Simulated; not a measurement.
# HGeSrGa, a composed functional: a self-consistent calculation at fixed positions

Program: an electronic-structure code (development build), plane waves with its own PAW datasets. The cell is strained, with displaced atoms. It was generated, and needn't be a real material.

## Input

Lengths are in Å, energies in eV and positions fractional. Keys for the starting density, mixing and convergence are left out.

```yaml
crystal:
  lattice:
    - [2.1801, 3.685949, 0.017665]
    - [-2.110882, 3.645985, 0.035498]
    - [-0.021065, 0.036258, 5.105011]
  atoms:
    - { symbol: H, position: [0.753122, 0.612024, 0.867287] }
    - { symbol: Ge, position: [0.346127, 0.317496, 0.407981] }
    - { symbol: Sr, position: [0.014895, 0.97323, 0.985358] }
    - { symbol: Ga, position: [0.642782, 0.730734, 0.577788] }
kpoints:
  mp_grid: { grid: [5, 5, 4], shift: [0.5, 0.0, 0.0] }
magnetization:
  spin_polarized: false
scf:
  occupations: { method: fermi_dirac }
  lower_state_search: "off"
hamiltonian:
  pseudopotentials: { kind: paw }
  xc: { exchange: rpbe, correlation: lda }
basis:
  ecutwfc: 420
```

## Result

- Free energy: -11771.2734 eV per cell, -2942.8184 eV per atom (its zero depends on the PAW datasets)
- Energy extrapolated to zero smearing: -11771.2726 eV per cell
- Valence electrons: 38
- k-points at the start of the run: 51
- Spin: not polarised

Electrons near each atom are the smooth valence density's integral over a sphere (radii in Å: H 0.66, Ge 1.40, Sr 1.40, Ga 1.40). The spheres may overlap, only waves up to 11 Å⁻¹ are summed, and the values aren't ionic charges.

| Atom | Electrons |
|---|---|
| H 1 | 0.76 |
| Ge 2 | 13.06 |
| Sr 3 | 8.07 |
| Ga 4 | 12.35 |

Long-wave Fourier components of the smooth valence density, as its integral over the cell times exp(-iG·r), in electrons:

| h k l | d, Å | Re | Im |
|---|---|---|---|
| 0 0 1 | 5.104 | -12.4 | -0.07 |
| 1 0 0 | 3.733 | -6.77 | -0.79 |
| 0 1 0 | 3.673 | -0.76 | 1.54 |
| 1 1 0 | 3.665 | -7.53 | 1.94 |
| 1 0 -1 | 3.014 | 22.5 | -0.32 |
| 1 0 1 | 3.014 | 6.03 | 1.31 |
| 0 1 1 | 3.002 | -1.08 | 2.22 |
| 1 1 1 | 2.998 | 22.1 | -1.43 |
| 0 1 -1 | 2.961 | 17.9 | -1.18 |
| 1 1 -1 | 2.957 | 5.97 | -1.06 |
| 0 0 2 | 2.552 | 11.7 | 2.45 |
| 1 -1 0 | 2.145 | 16.8 | 1.31 |
| 2 1 0 | 2.141 | 18.1 | -1.66 |
| 0 1 2 | 2.110 | 12.7 | -0.39 |

This state isn't known to be the ground state.
